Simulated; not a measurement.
# Y4Br12, revPBE: a self-consistent calculation at fixed positions

Program: an electronic-structure code (development build), plane waves with its own PAW datasets. The cell is a known structure type with other elements put in, then strained and with its atoms displaced. It was generated, and needn't be a real material.

## Input

Lengths are in Å, energies in eV and positions fractional. Keys for the starting density, mixing and convergence are left out.

```yaml
crystal:
  lattice:
    - [8.103309, 0.011801, 0.016372]
    - [0.012719, 8.738228, 0.018088]
    - [0.011287, 0.01157, 5.610013]
  atoms:
    - { symbol: "Y", position: [0.381249, 0.237115, 0.035921] }
    - { symbol: "Y", position: [0.138277, 0.695936, 0.534803] }
    - { symbol: "Y", position: [0.854756, 0.275479, 0.4064] }
    - { symbol: "Y", position: [0.623012, 0.746387, 0.898369] }
    - { symbol: Br, position: [0.521813, 0.213797, 0.54968] }
    - { symbol: Br, position: [0.940558, 0.731517, 0.04727] }
    - { symbol: Br, position: [7.4e-05, 0.262106, 0.006389] }
    - { symbol: Br, position: [0.478408, 0.766404, 0.399515] }
    - { symbol: Br, position: [0.18288, 0.01589, 0.336854] }
    - { symbol: Br, position: [0.323882, 0.981876, 0.915603] }
    - { symbol: Br, position: [0.641145, 0.410675, 0.144726] }
    - { symbol: Br, position: [0.865213, 0.550162, 0.635869] }
    - { symbol: Br, position: [0.814443, 0.928547, 0.627897] }
    - { symbol: Br, position: [0.703637, 0.062656, 0.071228] }
    - { symbol: Br, position: [0.33267, 0.596925, 0.838448] }
    - { symbol: Br, position: [0.209016, 0.467323, 0.338766] }
kpoints:
  mp_grid: { grid: [3, 2, 3], shift: [0.0, 0.5, 0.0] }
magnetization:
  spin_polarized: false
scf:
  occupations: { method: gaussian, width: 0.2714 }
  lower_state_search: "off"
hamiltonian:
  pseudopotentials: { kind: paw }
  xc: revpbe
basis:
  ecutwfc: 420
```

## Result

- Free energy: -48884.2614 eV per cell, -3055.2663 eV per atom (its zero depends on the PAW datasets)
- Energy extrapolated to zero smearing: -48884.2614 eV per cell
- Valence electrons: 128
- k-points at the start of the run: 9
- Spin: not polarised

Electrons near each atom are the smooth valence density's integral over a sphere (radii in Å: Y 1.40, Br 1.40). The spheres may overlap, only waves up to 11 Å⁻¹ are summed, and the values aren't ionic charges.

| Atom | Electrons |
|---|---|
| Y 1 | 8.95 |
| Y 2 | 9.11 |
| Y 3 | 8.92 |
| Y 4 | 8.81 |
| Br 5 | 6.18 |
| Br 6 | 6.21 |
| Br 7 | 6.25 |
| Br 8 | 6.17 |
| Br 9 | 6.20 |
| Br 10 | 6.36 |
| Br 11 | 6.31 |
| Br 12 | 6.30 |
| Br 13 | 6.21 |
| Br 14 | 6.21 |
| Br 15 | 6.33 |
| Br 16 | 6.35 |

Long-wave Fourier components of the smooth valence density, as the integral over the cell of the density times exp(-iG·r), in electrons:

| h k l | d, Å | Re | Im |
|---|---|---|---|
| 0 1 0 | 8.738 | -1.76 | 1.09 |
| 1 0 0 | 8.103 | -3.04 | 1.28 |
| 1 1 0 | 5.950 | -2.17 | 3.51 |
| 1 -1 0 | 5.933 | -8.42 | -0.47 |
| 0 0 1 | 5.610 | 3.50 | -3.79 |
| 0 1 1 | 4.730 | -10.6 | -4.77 |
| 0 1 -1 | 4.712 | 21.1 | -4.94 |
| 1 0 1 | 4.621 | -14.5 | -1.31 |
| 1 0 -1 | 4.604 | -9.07 | 4.17 |
| 0 2 0 | 4.369 | -17.5 | -5.93 |
| 1 1 1 | 4.094 | -15.0 | -9.98 |
| 1 -1 1 | 4.077 | 14.4 | 1.18 |
| 1 -1 -1 | 4.076 | 17.2 | -3.59 |
| 1 1 -1 | 4.070 | -7.97 | 3.06 |

This state isn't known to be the ground state.
